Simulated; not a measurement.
# Bi2Ba2S8B2, r2SCAN: a self-consistent calculation at fixed positions

Program: an electronic-structure code (development build), plane waves with its own PAW datasets. The cell is strained, with displaced atoms. It was generated, and needn't be a real material.

## Input

Lengths are in Å, energies in eV and positions fractional. Keys for the starting density, mixing and convergence are left out.

```yaml
crystal:
  lattice:
    - [0.080594, 6.088714, 0.165072]
    - [7.343176, -2.947649, -0.05245]
    - [1.468239, -0.176082, -7.505614]
  atoms:
    - { symbol: Bi, position: [0.453444, 0.904972, 0.253289] }
    - { symbol: Bi, position: [0.542834, 0.091316, 0.743259] }
    - { symbol: Ba, position: [0.799663, 0.634095, 0.693043] }
    - { symbol: Ba, position: [0.186992, 0.371643, 0.31055] }
    - { symbol: S, position: [0.339219, 0.686016, 0.549751] }
    - { symbol: S, position: [0.648512, 0.31503, 0.459074] }
    - { symbol: S, position: [0.965928, 0.930766, 0.31913] }
    - { symbol: S, position: [0.030263, 0.064191, 0.686863] }
    - { symbol: S, position: [0.624802, 0.71905, 0.066513] }
    - { symbol: S, position: [0.897312, 0.291194, 0.924524] }
    - { symbol: S, position: [0.391669, 0.279463, 0.92325] }
    - { symbol: S, position: [0.106644, 0.713881, 0.0729] }
    - { symbol: B, position: [0.902505, 0.799389, 0.15759] }
    - { symbol: B, position: [0.107403, 0.210928, 0.845865] }
kpoints:
  mp_grid: { grid: [3, 3, 3], shift: [0.0, 0.5, 0.5] }
magnetization:
  spin_polarized: false
scf:
  occupations: { method: fermi_dirac }
  lower_state_search: "off"
hamiltonian:
  pseudopotentials: { kind: paw }
  xc: r2scan
basis:
  ecutwfc: 500
```

## Result

- Free energy: -44325.6201 eV per cell, -3166.1157 eV per atom (its zero depends on the PAW datasets)
- Energy extrapolated to zero smearing: -44325.6201 eV per cell
- Valence electrons: 104
- k-points at the start of the run: 14
- Spin: not polarised

Electrons near each atom are the smooth valence density's integral over a sphere (radii in Å: Bi 1.40, Ba 1.40, S 1.32, B 1.15). The spheres may overlap, only waves up to 11 Å⁻¹ are summed, and the values aren't ionic charges.

| Atom | Electrons |
|---|---|
| Bi 1 | 12.69 |
| Bi 2 | 12.72 |
| Ba 3 | 7.34 |
| Ba 4 | 7.33 |
| S 5 | 5.32 |
| S 6 | 5.35 |
| S 7 | 5.63 |
| S 8 | 5.57 |
| S 9 | 5.60 |
| S 10 | 5.57 |
| S 11 | 5.64 |
| S 12 | 5.57 |
| B 13 | 3.62 |
| B 14 | 3.56 |

Long-wave Fourier components of the smooth valence density, as the integral over the cell of the density times exp(-iG·r), in electrons:

| h k l | d, Å | Re | Im |
|---|---|---|---|
| 0 0 1 | 7.503 | 0.65 | 0.80 |
| 0 1 0 | 7.248 | 13.3 | 0.60 |
| 0 1 1 | 5.789 | 16.9 | 0.33 |
| 1 0 0 | 5.681 | -10.2 | 0.02 |
| 1 -1 0 | 5.537 | -8.61 | -0.34 |
| 0 1 -1 | 4.781 | -15.9 | 0.17 |
| 1 -1 -1 | 4.736 | -8.90 | -0.64 |
| 1 0 1 | 4.584 | -7.97 | -0.49 |
| 1 0 -1 | 4.476 | 13.0 | 1.02 |
| 1 -1 1 | 4.219 | 11.4 | 0.32 |
| 1 1 0 | 3.851 | -10.5 | 0.08 |
| 0 0 2 | 3.752 | -17.5 | -0.05 |
| 1 -2 0 | 3.719 | -9.21 | -0.64 |
| 0 2 0 | 3.624 | -8.98 | 0.70 |

This state isn't known to be the ground state.
